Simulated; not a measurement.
# Cu2O4Cr2, PBE +U: a self-consistent calculation at fixed positions

Program: an electronic-structure code (development build), plane waves with its own PAW datasets. The cell is strained, with displaced atoms. It was generated, and needn't be a real material.

## Input

Lengths are in Å, energies in eV and positions fractional. Keys for the starting density, mixing and convergence are left out.

```yaml
crystal:
  lattice:
    - [2.820755, -0.091921, -0.066885]
    - [-1.489983, 2.56217, -0.101186]
    - [-0.256384, -0.595896, 12.040935]
  atoms:
    - { symbol: Cu, position: [0.320483, 0.659784, 0.248657] }
    - { symbol: Cu, position: [0.659603, 0.325745, 0.751368] }
    - { symbol: O, position: [0.299692, 0.612091, 0.083629] }
    - { symbol: O, position: [0.639175, 0.332074, 0.595582] }
    - { symbol: O, position: [0.345151, 0.741291, 0.40809] }
    - { symbol: O, position: [0.707795, 0.441145, 0.904695] }
    - { symbol: Cr, position: [0.966748, 0.974892, 0.016939] }
    - { symbol: Cr, position: [0.011254, 0.073355, 0.509364] }
kpoints:
  mp_grid: { grid: [7, 7, 2], shift: [0.0, 0.0, 0.0] }
magnetization:
  spin_polarized: true
scf:
  occupations: { method: fermi_dirac }
hamiltonian:
  pseudopotentials: { kind: paw }
  xc: pbe
  hubbard:
    projectors: all-electron-ortho-atomic
    sites: [{ species: Cr, l: d, u_eff: 3.6 }]
basis:
  ecutwfc: 420
```

## Result

- Free energy: -22269.5507 eV per cell, -2783.6938 eV per atom (its zero depends on the PAW datasets)
- Energy extrapolated to zero smearing: -22269.5495 eV per cell
- Valence electrons: 90
- k-points at the start of the run: 50
- Spin: collinear
- Total spin moment of the cell: about 0.0 μB

Electrons near each atom are the smooth valence density's integral over a sphere (radii in Å: Cu 1.40, O 0.95, Cr 1.40). The spheres may overlap, only waves up to 11 Å⁻¹ are summed, and the values aren't ionic charges. The spin moments are the program's own, from other spheres that don't overlap.

| Atom | Electrons | Spin moment, μB |
|---|---|---|
| Cu 1 | 18.60 | -0.02 |
| Cu 2 | 18.87 | 0.00 |
| O 3 | 5.93 | 0.03 |
| O 4 | 5.86 | -0.01 |
| O 5 | 5.72 | -0.04 |
| O 6 | 5.73 | 0.00 |
| Cr 7 | 14.92 | -2.13 |
| Cr 8 | 14.42 | 2.23 |

Long-wave Fourier components of the smooth valence density, as its integral over the cell times exp(-iG·r), in electrons:

| h k l | d, Å | Re | Im |
|---|---|---|---|
| 0 0 1 | 11.980 | 0.43 | -0.14 |
| 0 0 2 | 5.990 | -1.73 | -3.66 |
| 0 0 3 | 3.994 | -0.39 | -1.66 |
| 0 0 4 | 2.995 | 34.7 | -6.48 |
| 1 -1 0 | 2.527 | -4.30 | 1.77 |
| 0 1 -1 | 2.502 | -32.6 | 6.44 |
| 0 1 0 | 2.502 | -6.53 | -1.31 |
| 1 -1 1 | 2.477 | 32.2 | -0.30 |
| 1 -1 -1 | 2.468 | -27.0 | -3.06 |
| 0 1 -2 | 2.400 | 26.9 | 1.06 |
| 0 1 1 | 2.399 | 25.4 | 4.47 |
| 0 0 5 | 2.396 | 0.70 | -3.45 |
| 1 0 0 | 2.385 | -3.49 | 0.11 |
| 1 0 -1 | 2.381 | 30.9 | 4.18 |

This state isn't known to be the ground state.
